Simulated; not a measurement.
# Fe2Mn2As8, r2SCAN: a self-consistent calculation at fixed positions

Program: an electronic-structure code (development build), plane waves with its own PAW datasets. The cell is a known structure type with other elements put in, then strained and with its atoms displaced. It was generated, and needn't be a real material.

## Input

Lengths are in Å, energies in eV and positions fractional. Keys for the starting density, mixing and convergence are left out.

```yaml
crystal:
  lattice:
    - [6.257411, 0.072581, 0.172119]
    - [0.061697, 5.382718, -0.002574]
    - [-1.836413, -0.026067, 5.928591]
  atoms:
    - { symbol: Fe, position: [0.510096, 0.500164, 0.002488] }
    - { symbol: Fe, position: [0.507682, 0.009903, 0.499459] }
    - { symbol: Mn, position: [0.003519, 0.505335, 0.499424] }
    - { symbol: Mn, position: [0.999393, 0.991652, 0.996489] }
    - { symbol: As, position: [0.882018, 0.76535, 0.667888] }
    - { symbol: As, position: [0.132462, 0.279625, 0.844295] }
    - { symbol: As, position: [0.120513, 0.233949, 0.337637] }
    - { symbol: As, position: [0.875057, 0.72752, 0.159705] }
    - { symbol: As, position: [0.310847, 0.654733, 0.613181] }
    - { symbol: As, position: [0.693446, 0.153024, 0.875895] }
    - { symbol: As, position: [0.702454, 0.350055, 0.388606] }
    - { symbol: As, position: [0.304207, 0.847391, 0.122346] }
kpoints:
  mp_grid: { grid: [3, 4, 3], shift: [0.5, 0.5, 0.5] }
magnetization:
  spin_polarized: false
scf:
  occupations: { method: fermi_dirac }
  lower_state_search: "off"
hamiltonian:
  pseudopotentials: { kind: paw }
  xc: r2scan
basis:
  ecutwfc: 500
```

## Result

- Free energy: -55686.6412 eV per cell, -4640.5534 eV per atom (its zero depends on the PAW datasets)
- Energy extrapolated to zero smearing: -55686.5258 eV per cell
- Valence electrons: 182
- k-points at the start of the run: 18
- Spin: not polarised

Electrons near each atom are the smooth valence density's integral over a sphere (radii in Å: Fe 1.40, Mn 1.40, As 1.40). The spheres may overlap, only waves up to 11 Å⁻¹ are summed, and the values aren't ionic charges.

| Atom | Electrons |
|---|---|
| Fe 1 | 15.76 |
| Fe 2 | 15.75 |
| Mn 3 | 16.92 |
| Mn 4 | 16.71 |
| As 5 | 14.54 |
| As 6 | 14.27 |
| As 7 | 14.48 |
| As 8 | 14.44 |
| As 9 | 14.34 |
| As 10 | 14.42 |
| As 11 | 14.44 |
| As 12 | 14.46 |

Long-wave Fourier components of the smooth valence density, as its integral over the cell times exp(-iG·r), in electrons:

| h k l | d, Å | Re | Im |
|---|---|---|---|
| 1 0 0 | 6.027 | 17.9 | 1.10 |
| 0 0 1 | 5.977 | -0.17 | 0.25 |
| 0 1 0 | 5.382 | -1.77 | 0.57 |
| 1 0 -1 | 4.965 | 1.10 | 0.51 |
| 1 1 0 | 4.058 | 2.53 | 1.78 |
| 0 1 -1 | 4.003 | 14.4 | 0.98 |
| 0 1 1 | 3.995 | 14.9 | 1.41 |
| 1 -1 0 | 3.972 | -4.53 | -1.79 |
| 1 0 1 | 3.767 | -0.25 | -0.49 |
| 1 1 -1 | 3.685 | 60.2 | -0.76 |
| 1 -1 -1 | 3.614 | 60.0 | -1.59 |
| 1 1 1 | 3.104 | 15.7 | -0.62 |
| 1 -1 1 | 3.068 | 22.1 | -1.06 |
| 2 0 -1 | 3.040 | -0.80 | -0.92 |

This state isn't known to be the ground state.
